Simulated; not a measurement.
# Mn2P2, r2SCAN: a self-consistent calculation at fixed positions

Program: an electronic-structure code (development build), plane waves with its own PAW datasets. The cell is a known structure type with other elements put in, then strained and with its atoms displaced. It was generated, and needn't be a real material.

## Input

Lengths are in Å, energies in eV and positions fractional. Keys for the starting density, mixing and convergence are left out.

```yaml
crystal:
  lattice:
    - [1.776029, 3.054037, 0.011705]
    - [-1.750001, 3.039009, 0.01974]
    - [-0.012325, 0.027848, 5.440506]
  atoms:
    - { symbol: Mn, position: [0.041691, 0.948543, 0.004899] }
    - { symbol: Mn, position: [0.098513, 0.911752, 0.483559] }
    - { symbol: P, position: [0.283561, 0.326797, 0.220234] }
    - { symbol: P, position: [0.73528, 0.637502, 0.748406] }
kpoints:
  mp_grid: { grid: [6, 6, 4], shift: [0.5, 0.5, 0.0] }
magnetization:
  spin_polarized: false
scf:
  occupations: { method: fermi_dirac, width: 0.1067 }
  lower_state_search: "off"
hamiltonian:
  pseudopotentials: { kind: paw }
  xc: r2scan
basis:
  ecutwfc: 500
```

## Result

- Free energy: -9325.7922 eV per cell, -2331.4481 eV per atom (its zero depends on the PAW datasets)
- Energy extrapolated to zero smearing: -9325.6695 eV per cell
- Valence electrons: 40
- k-points at the start of the run: 72
- Spin: not polarised

Electrons near each atom are the smooth valence density's integral over a sphere (radii in Å: Mn 1.40, P 1.39). The spheres may overlap, only waves up to 11 Å⁻¹ are summed, and the values aren't ionic charges.

| Atom | Electrons |
|---|---|
| Mn 1 | 14.96 |
| Mn 2 | 14.68 |
| P 3 | 4.89 |
| P 4 | 4.63 |

Long-wave Fourier components of the smooth valence density, as the integral over the cell of the density times exp(-iG·r), in electrons:

| h k l | d, Å | Re | Im |
|---|---|---|---|
| 0 0 1 | 5.440 | 0.72 | -1.72 |
| 1 0 0 | 3.063 | 18.2 | -8.90 |
| 1 1 0 | 3.046 | 18.3 | -0.16 |
| 0 1 0 | 3.040 | 16.9 | 8.68 |
| 0 0 2 | 2.720 | 16.6 | 0.82 |
| 1 0 1 | 2.671 | -1.71 | 1.81 |
| 1 1 1 | 2.670 | 1.52 | 0.16 |
| 1 0 -1 | 2.668 | 4.70 | 3.83 |
| 0 1 1 | 2.664 | -0.54 | -3.58 |
| 1 1 -1 | 2.646 | -1.69 | 2.60 |
| 0 1 -1 | 2.644 | 2.29 | -0.87 |
| 1 1 2 | 2.039 | 15.6 | 1.21 |
| 0 1 2 | 2.037 | 13.1 | 7.27 |
| 1 0 2 | 2.035 | 14.1 | -5.45 |

This state isn't known to be the ground state. Spin polarisation was switched off, and a magnetic state may lie much lower.
